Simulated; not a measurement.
# Ba2CaMoF6, PBE with spin-orbit coupling: a self-consistent calculation at fixed positions

Program: an electronic-structure code (development build), plane waves with its own PAW datasets. The cell is a known structure type with other elements put in, at an estimated volume. It was generated, and needn't be a real material.

## Input

Lengths are in Å, energies in eV and positions fractional. Keys for the starting density, mixing and convergence are left out.

```yaml
crystal:
  lattice:
    - [0.0, 4.32514, 4.32514]
    - [4.32514, 0.0, 4.32514]
    - [4.32514, 4.32514, 0.0]
  atoms:
    - { symbol: Ba, position: [0.25, 0.25, 0.25] }
    - { symbol: Ba, position: [0.75, 0.75, 0.75] }
    - { symbol: Ca, position: [0.0, 0.0, 0.0] }
    - { symbol: Mo, position: [0.5, 0.5, 0.5] }
    - { symbol: F, position: [0.72814, 0.27186, 0.27186] }
    - { symbol: F, position: [0.27186, 0.72814, 0.27186] }
    - { symbol: F, position: [0.27186, 0.72814, 0.72814] }
    - { symbol: F, position: [0.72814, 0.27186, 0.72814] }
    - { symbol: F, position: [0.27186, 0.27186, 0.72814] }
    - { symbol: F, position: [0.72814, 0.72814, 0.27186] }
kpoints:
  mp_grid: { grid: [4, 4, 4], shift: [0.0, 0.0, 0.0] }
magnetization:
  noncollinear: true
  spin_orbit: true
scf:
  occupations: { method: methfessel_paxton, width: 0.0842 }
hamiltonian:
  pseudopotentials: { kind: paw_fr }
  xc: pbe
basis:
  ecutwfc: 420
```

## Result

- Free energy: -23538.2091 eV per cell, -2353.8209 eV per atom (its zero depends on the PAW datasets)
- Energy extrapolated to zero smearing: -23538.2084 eV per cell
- Valence electrons: 86
- k-points at the start of the run: 8
- Spin: spinor wavefunctions, with every site's spin moment under 0.01 μB

Electrons near each atom are the smooth valence density's integral over a sphere (radii in Å: Ba 1.40, Ca 1.40, Mo 1.40, F 0.96). The spheres may overlap, only waves up to 11 Å⁻¹ are summed, and the values aren't ionic charges.

| Atom | Electrons |
|---|---|
| Ba 1 | 7.40 |
| Ba 2 | 7.40 |
| Ca 3 | 8.62 |
| Mo 4 | 13.64 |
| F 5 | 6.75 |
| F 6 | 6.75 |
| F 7 | 6.75 |
| F 8 | 6.75 |
| F 9 | 6.75 |
| F 10 | 6.75 |

Long-wave Fourier components of the smooth valence density, as its integral over the cell times exp(-iG·r), in electrons:

| h k l | d, Å | Re | Im |
|---|---|---|---|
| 0 0 1 | 4.994 | -8.65 | 0.00 |
| 0 1 0 | 4.994 | -8.65 | 0.00 |
| 1 0 0 | 4.994 | -8.65 | 0.00 |
| 1 1 1 | 4.994 | -8.65 | 0.00 |
| 0 1 1 | 4.325 | 19.1 | 0.00 |
| 1 0 1 | 4.325 | 19.1 | 0.00 |
| 1 1 0 | 4.325 | 19.1 | 0.00 |
| 0 1 -1 | 3.058 | 10.5 | 0.00 |
| 1 0 -1 | 3.058 | 10.5 | 0.00 |
| 1 1 2 | 3.058 | 10.5 | 0.00 |
| 1 2 1 | 3.058 | 10.5 | 0.00 |
| 1 -1 0 | 3.058 | 10.5 | 0.00 |
| 2 1 1 | 3.058 | 10.5 | 0.00 |
| 0 1 2 | 2.608 | -0.43 | 0.00 |

A later search on this cell and these settings reached a state 24 meV per atom lower, so the state above isn't the ground state.
